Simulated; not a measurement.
# Sn2Rb4Au7, PBE: a self-consistent calculation at fixed positions

Program: an electronic-structure code (development build), plane waves with its own PAW datasets. The cell is strained, with displaced atoms. It was generated, and needn't be a real material.

## Input

Lengths are in Å, energies in eV and positions fractional. Keys for the starting density, mixing and convergence are left out.

```yaml
crystal:
  lattice:
    - [6.47733, -0.048343, 0.052518]
    - [-3.280531, 5.781736, -0.07291]
    - [-3.177742, 1.866556, 9.605979]
  atoms:
    - { symbol: Sn, position: [0.459568, 0.562033, 0.355307] }
    - { symbol: Sn, position: [0.555792, 0.464945, 0.620034] }
    - { symbol: Rb, position: [0.810801, 0.197964, 0.438309] }
    - { symbol: Rb, position: [0.194692, 0.835357, 0.523863] }
    - { symbol: Au, position: [0.004376, 0.00697, 0.021758] }
    - { symbol: Au, position: [0.807694, 0.249358, 0.758841] }
    - { symbol: Au, position: [0.780061, 0.842296, 0.772969] }
    - { symbol: Au, position: [0.205591, 0.230981, 0.78541] }
    - { symbol: Au, position: [0.219687, 0.803685, 0.217619] }
    - { symbol: Au, position: [0.828222, 0.786217, 0.224867] }
    - { symbol: Au, position: [0.200404, 0.19103, 0.242836] }
    - { symbol: Rb, position: [0.679969, 0.320157, 0.054175] }
    - { symbol: Rb, position: [0.329754, 0.654248, 0.953345] }
kpoints:
  mp_grid: { grid: [3, 3, 2], shift: [0.5, 0.5, 0.0] }
magnetization:
  spin_polarized: false
scf:
  occupations: { method: fermi_dirac }
  lower_state_search: "off"
hamiltonian:
  pseudopotentials: { kind: paw }
  xc: pbe
basis:
  ecutwfc: 420
```

## Result

- Free energy: -117164.6976 eV per cell, -9012.6690 eV per atom (its zero depends on the PAW datasets)
- Energy extrapolated to zero smearing: -117164.6517 eV per cell
- Valence electrons: 197
- k-points at the start of the run: 10
- Spin: not polarised

Electrons near each atom are the smooth valence density's integral over a sphere (radii in Å: Sn 1.40, Rb 1.40, Au 1.40). The spheres may overlap, only waves up to 11 Å⁻¹ are summed, and the values aren't ionic charges.

| Atom | Electrons |
|---|---|
| Sn 1 | 12.56 |
| Sn 2 | 12.44 |
| Rb 3 | 7.47 |
| Rb 4 | 7.49 |
| Au 5 | 18.14 |
| Au 6 | 17.99 |
| Au 7 | 17.90 |
| Au 8 | 17.92 |
| Au 9 | 18.08 |
| Au 10 | 18.20 |
| Au 11 | 18.06 |
| Rb 12 | 7.47 |
| Rb 13 | 7.48 |

Long-wave Fourier components of the smooth valence density, as its integral over the cell times exp(-iG·r), in electrons:

| h k l | d, Å | Re | Im |
|---|---|---|---|
| 0 0 1 | 9.646 | 15.0 | -6.07 |
| 0 1 0 | 5.663 | 19.1 | -2.77 |
| 1 -1 -1 | 5.551 | 29.5 | 5.54 |
| 1 0 0 | 5.513 | 21.9 | -0.85 |
| 1 -1 0 | 5.326 | 52.1 | 2.18 |
| 0 1 1 | 5.320 | 54.6 | -5.32 |
| 1 0 -1 | 5.220 | 54.4 | 0.84 |
| 0 0 2 | 4.823 | -55.7 | -1.95 |
| 0 1 -1 | 4.540 | -8.84 | 6.12 |
| 1 0 1 | 4.446 | -6.00 | -6.31 |
| 1 -1 -2 | 4.421 | 0.52 | -6.16 |
| 1 -1 1 | 4.098 | -7.44 | -1.65 |
| 0 1 2 | 4.049 | -0.59 | -1.04 |
| 1 0 -2 | 4.016 | -13.8 | 2.62 |

This state isn't known to be the ground state.
